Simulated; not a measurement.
# W4Zr2, PBE: a self-consistent calculation at fixed positions

Program: an electronic-structure code (development build), plane waves with its own PAW datasets. The cell is strained, with displaced atoms. It was generated, and needn't be a real material.

## Input

Lengths are in Å, energies in eV and positions fractional. Keys for the starting density, mixing and convergence are left out.

```yaml
crystal:
  lattice:
    - [0.041305, 3.843382, 3.798265]
    - [3.909459, -0.000472, 3.840041]
    - [3.875153, 3.850852, 0.033835]
  atoms:
    - { symbol: W, position: [0.645105, 0.585968, 0.635469] }
    - { symbol: W, position: [0.138176, 0.631856, 0.604788] }
    - { symbol: W, position: [0.647347, 0.616773, 0.113151] }
    - { symbol: W, position: [0.609504, 0.133065, 0.634992] }
    - { symbol: Zr, position: [0.980051, 0.975357, 0.03483] }
    - { symbol: Zr, position: [0.226938, 0.229373, 0.289532] }
kpoints:
  mp_grid: { grid: [4, 4, 4], shift: [0.5, 0.5, 0.5] }
magnetization:
  spin_polarized: false
scf:
  occupations: { method: fermi_dirac, width: 0.0577 }
hamiltonian:
  pseudopotentials: { kind: paw }
  xc: pbe
basis:
  ecutwfc: 420
```

## Result

- Free energy: -49907.2029 eV per cell, -8317.8671 eV per atom (its zero depends on the PAW datasets)
- Energy extrapolated to zero smearing: -49907.1879 eV per cell
- Valence electrons: 80
- k-points at the start of the run: 32
- Spin: not polarised

Electrons near each atom are the smooth valence density's integral over a sphere (radii in Å: W 1.40, Zr 1.40). The spheres may overlap, only waves up to 11 Å⁻¹ are summed, and the values aren't ionic charges.

| Atom | Electrons |
|---|---|
| W 1 | 12.62 |
| W 2 | 12.63 |
| W 3 | 12.61 |
| W 4 | 12.61 |
| Zr 5 | 9.98 |
| Zr 6 | 9.99 |

Long-wave Fourier components of the smooth valence density, as its integral over the cell times exp(-iG·r), in electrons:

| h k l | d, Å | Re | Im |
|---|---|---|---|
| 0 1 0 | 4.464 | -7.08 | 5.04 |
| 1 1 1 | 4.463 | -6.94 | -4.96 |
| 0 0 1 | 4.410 | -7.71 | 4.95 |
| 1 0 0 | 4.399 | -4.12 | 7.68 |
| 0 1 1 | 3.871 | 2.40 | 0.47 |
| 1 0 1 | 3.847 | -1.27 | 0.22 |
| 1 1 0 | 3.802 | 1.01 | 0.06 |
| 1 2 1 | 2.740 | 10.6 | 0.46 |
| 1 1 2 | 2.731 | 10.2 | -2.01 |
| 1 -1 0 | 2.726 | 9.95 | -4.37 |
| 0 1 -1 | 2.707 | 9.21 | 4.80 |
| 2 1 1 | 2.701 | 10.1 | 2.35 |
| 1 0 -1 | 2.686 | 9.73 | 6.99 |
| 1 2 2 | 2.343 | 11.4 | -10.8 |

This state isn't known to be the ground state.
